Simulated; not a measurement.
# BiIO4Lu, PBE: a self-consistent calculation at fixed positions

Program: an electronic-structure code (development build), plane waves with its own PAW datasets. The cell is a crystal's, with a point defect. It was generated, and needn't be a real material.

## Input

Lengths are in Å, energies in eV and positions fractional. Keys for the starting density, mixing and convergence are left out.

```yaml
crystal:
  lattice:
    - [3.943409, 0.00363, -0.045021]
    - [0.00363, 3.868577, -0.02602]
    - [-0.110992, -0.064147, 9.434223]
  atoms:
    - { symbol: Bi, position: [0.513554, 0.505699, 0.254014] }
    - { symbol: I, position: [0.008995, 0.98366, 0.502748] }
    - { symbol: O, position: [0.494456, 0.003726, 0.857048] }
    - { symbol: O, position: [0.994619, 0.50559, 0.857034] }
    - { symbol: O, position: [0.506496, 0.996284, 0.130875] }
    - { symbol: O, position: [0.996316, 0.519024, 0.132549] }
    - { symbol: Lu, position: [0.008063, 0.005807, 0.006239] }
kpoints:
  mp_grid: { grid: [5, 5, 2], shift: [0.0, 0.0, 0.5] }
magnetization:
  spin_polarized: false
scf:
  occupations: { method: fermi_dirac, width: 0.0185 }
  lower_state_search: "off"
hamiltonian:
  pseudopotentials: { kind: paw }
  xc: pbe
basis:
  ecutwfc: 420
```

## Result

- Free energy: -36909.1721 eV per cell, -5272.7389 eV per atom (its zero depends on the PAW datasets)
- Energy extrapolated to zero smearing: -36909.1661 eV per cell
- Valence electrons: 81
- k-points at the start of the run: 25
- Spin: not polarised

Electrons near each atom are the smooth valence density's integral over a sphere (radii in Å: Bi 1.40, I 1.40, O 0.95, Lu 1.40). The spheres may overlap, only waves up to 11 Å⁻¹ are summed, and the values aren't ionic charges.

| Atom | Electrons |
|---|---|
| Bi 1 | 12.70 |
| I 2 | 14.94 |
| O 3 | 5.28 |
| O 4 | 5.29 |
| O 5 | 5.69 |
| O 6 | 5.69 |
| Lu 7 | 22.93 |

Long-wave Fourier components of the smooth valence density, as its integral over the cell times exp(-iG·r), in electrons:

| h k l | d, Å | Re | Im |
|---|---|---|---|
| 0 0 1 | 9.432 | 22.6 | -13.8 |
| 0 0 2 | 4.716 | 19.7 | -1.88 |
| 1 0 0 | 3.943 | 22.0 | -0.52 |
| 0 1 0 | 3.868 | 21.8 | 1.68 |
| 1 0 -1 | 3.668 | 6.52 | -8.78 |
| 1 0 1 | 3.608 | 8.49 | 8.44 |
| 0 1 -1 | 3.596 | 6.85 | -9.98 |
| 0 1 1 | 3.562 | 8.38 | 7.18 |
| 0 0 3 | 3.144 | -7.60 | 4.64 |
| 1 0 -2 | 3.060 | 35.2 | -0.01 |
| 0 1 -2 | 3.011 | 34.6 | 2.23 |
| 1 0 2 | 2.991 | 35.0 | -4.23 |
| 0 1 2 | 2.971 | 35.4 | -2.10 |
| 1 1 0 | 2.763 | 16.0 | -1.40 |

This state isn't known to be the ground state.
